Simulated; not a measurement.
# As2Zn2CuO8, r2SCAN: a self-consistent calculation at fixed positions

Program: an electronic-structure code (development build), plane waves with its own PAW datasets. The cell is disordered. It was generated, and needn't be a real material.

## Input

Lengths are in Å, energies in eV and positions fractional. Keys for the starting density, mixing and convergence are left out.

```yaml
crystal:
  lattice:
    - [5.436876, 0.19222, 0.231909]
    - [0.036328, 5.203416, -0.132443]
    - [0.278046, 0.325013, 5.668427]
  atoms:
    - { symbol: As, position: [0.212611, 0.0839, 0.467457] }
    - { symbol: As, position: [0.54636, 0.561329, 0.225054] }
    - { symbol: Zn, position: [0.355787, 0.570349, 0.686344] }
    - { symbol: Zn, position: [0.917188, 0.756262, 0.917926] }
    - { symbol: Cu, position: [0.686032, 0.134219, 0.619132] }
    - { symbol: O, position: [0.909412, 0.805957, 0.379459] }
    - { symbol: O, position: [0.954839, 0.500009, 0.579945] }
    - { symbol: O, position: [0.299796, 0.301444, 0.026459] }
    - { symbol: O, position: [0.741092, 0.214317, 0.028933] }
    - { symbol: O, position: [0.475122, 0.992338, 0.132498] }
    - { symbol: O, position: [0.919179, 0.337499, 0.281554] }
    - { symbol: O, position: [0.039986, 0.24985, 0.822783] }
    - { symbol: O, position: [0.290192, 0.976377, 0.857114] }
kpoints:
  mp_grid: { grid: [4, 4, 3], shift: [0.0, 0.0, 0.5] }
magnetization:
  spin_polarized: false
scf:
  occupations: { method: fermi_dirac }
  lower_state_search: "off"
hamiltonian:
  pseudopotentials: { kind: paw }
  xc: r2scan
basis:
  ecutwfc: 500
```

## Result

- Free energy: -27528.6723 eV per cell, -2117.5902 eV per atom (its zero depends on the PAW datasets)
- Energy extrapolated to zero smearing: -27528.5752 eV per cell
- Valence electrons: 121
- k-points at the start of the run: 26
- Spin: not polarised

Electrons near each atom are the smooth valence density's integral over a sphere (radii in Å: As 1.40, Zn 1.40, Cu 1.40, O 0.95). The spheres may overlap, only waves up to 11 Å⁻¹ are summed, and the values aren't ionic charges.

| Atom | Electrons |
|---|---|
| As 1 | 13.56 |
| As 2 | 13.61 |
| Zn 3 | 10.94 |
| Zn 4 | 10.74 |
| Cu 5 | 18.02 |
| O 6 | 5.37 |
| O 7 | 5.36 |
| O 8 | 5.37 |
| O 9 | 5.32 |
| O 10 | 5.37 |
| O 11 | 5.34 |
| O 12 | 5.38 |
| O 13 | 5.40 |

Long-wave Fourier components of the smooth valence density, as its integral over the cell times exp(-iG·r), in electrons:

| h k l | d, Å | Re | Im |
|---|---|---|---|
| 0 0 1 | 5.657 | -7.92 | 7.90 |
| 1 0 0 | 5.418 | -2.33 | 3.96 |
| 0 1 0 | 5.199 | 5.49 | -13.8 |
| 1 0 1 | 4.106 | 1.38 | 7.28 |
| 0 1 1 | 3.883 | -1.57 | 15.3 |
| 1 1 0 | 3.825 | 4.61 | 1.21 |
| 0 1 -1 | 3.775 | -10.1 | 0.88 |
| 1 0 -1 | 3.744 | -5.45 | -6.86 |
| 1 -1 0 | 3.681 | 0.40 | -2.11 |
| 1 1 1 | 3.303 | -24.1 | 3.87 |
| 1 -1 1 | 3.147 | -1.07 | -18.1 |
| 1 1 -1 | 3.049 | 12.3 | -1.74 |
| 1 -1 -1 | 3.027 | 14.2 | 11.4 |
| 0 0 2 | 2.829 | 1.82 | -9.49 |

This state isn't known to be the ground state.
